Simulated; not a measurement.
# Na4Mg2Pb2, PBE with spin-orbit coupling: a self-consistent calculation at fixed positions

Program: an electronic-structure code (development build), plane waves with its own PAW datasets. The cell matches entry 4338303 of the Crystallography Open Database, at 1.036 times its volume per atom.

## Input

Lengths are in Å, energies in eV and positions fractional. Keys for the starting density, mixing and convergence are left out.

```yaml
crystal:
  lattice:
    - [5.17094, 0.0, 0.0]
    - [-2.58547, 4.478165, 0.0]
    - [0.0, 0.0, 10.292295]
  atoms:
    - { symbol: Na, position: [0.3333, 0.6667, 0.5808] }
    - { symbol: Na, position: [0.6666, 0.3333, 0.0808] }
    - { symbol: Na, position: [0.3333, 0.6667, 0.9192] }
    - { symbol: Na, position: [0.6667, 0.3334, 0.4192] }
    - { symbol: Mg, position: [0.0, 0.0, 0.25] }
    - { symbol: Mg, position: [0.0, 0.0, 0.75] }
    - { symbol: Pb, position: [0.3333, 0.6667, 0.25] }
    - { symbol: Pb, position: [0.6666, 0.3333, 0.75] }
kpoints:
  mp_grid: { grid: [4, 4, 2], shift: [0.0, 0.0, 0.5] }
magnetization:
  noncollinear: true
  spin_orbit: true
scf:
  occupations: { method: fermi_dirac }
hamiltonian:
  pseudopotentials: { kind: paw_fr }
  xc: pbe
basis:
  ecutwfc: 420
```

## Result

- Free energy: -33684.8278 eV per cell, -4210.6035 eV per atom (its zero depends on the PAW datasets)
- Energy extrapolated to zero smearing: -33684.8009 eV per cell
- Valence electrons: 84
- k-points at the start of the run: 16
- Spin: spinor wavefunctions, with every site's spin moment under 0.01 μB

Electrons near each atom are the smooth valence density's integral over a sphere (radii in Å: Na 1.40, Mg 1.40, Pb 1.40). The spheres may overlap, only waves up to 11 Å⁻¹ are summed, and the values aren't ionic charges.

| Atom | Electrons |
|---|---|
| Na 1 | 8.23 |
| Na 2 | 8.24 |
| Na 3 | 8.24 |
| Na 4 | 8.23 |
| Mg 5 | 8.80 |
| Mg 6 | 8.80 |
| Pb 7 | 12.17 |
| Pb 8 | 12.17 |

Long-wave Fourier components of the smooth valence density, as its integral over the cell times exp(-iG·r), in electrons:

| h k l | d, Å | Re | Im |
|---|---|---|---|
| 0 0 2 | 5.146 | -23.0 | 0.00 |
| 1 0 0 | 4.478 | -9.17 | -0.01 |
| 1 -1 0 | 4.478 | -9.18 | -0.01 |
| 0 1 0 | 4.478 | -9.17 | 0.00 |
| 1 0 1 | 4.106 | -4.67 | -0.01 |
| 1 0 -1 | 4.106 | 4.66 | 0.00 |
| 1 -1 1 | 4.106 | 4.67 | 0.00 |
| 1 -1 -1 | 4.106 | -4.67 | 0.00 |
| 0 1 1 | 4.106 | 4.67 | 0.00 |
| 0 1 -1 | 4.106 | -4.66 | 0.00 |
| 1 0 2 | 3.378 | -13.7 | 0.00 |
| 1 0 -2 | 3.378 | -13.7 | 0.00 |
| 1 -1 2 | 3.378 | -13.7 | 0.00 |
| 1 -1 -2 | 3.378 | -13.7 | 0.00 |

This state isn't known to be the ground state.
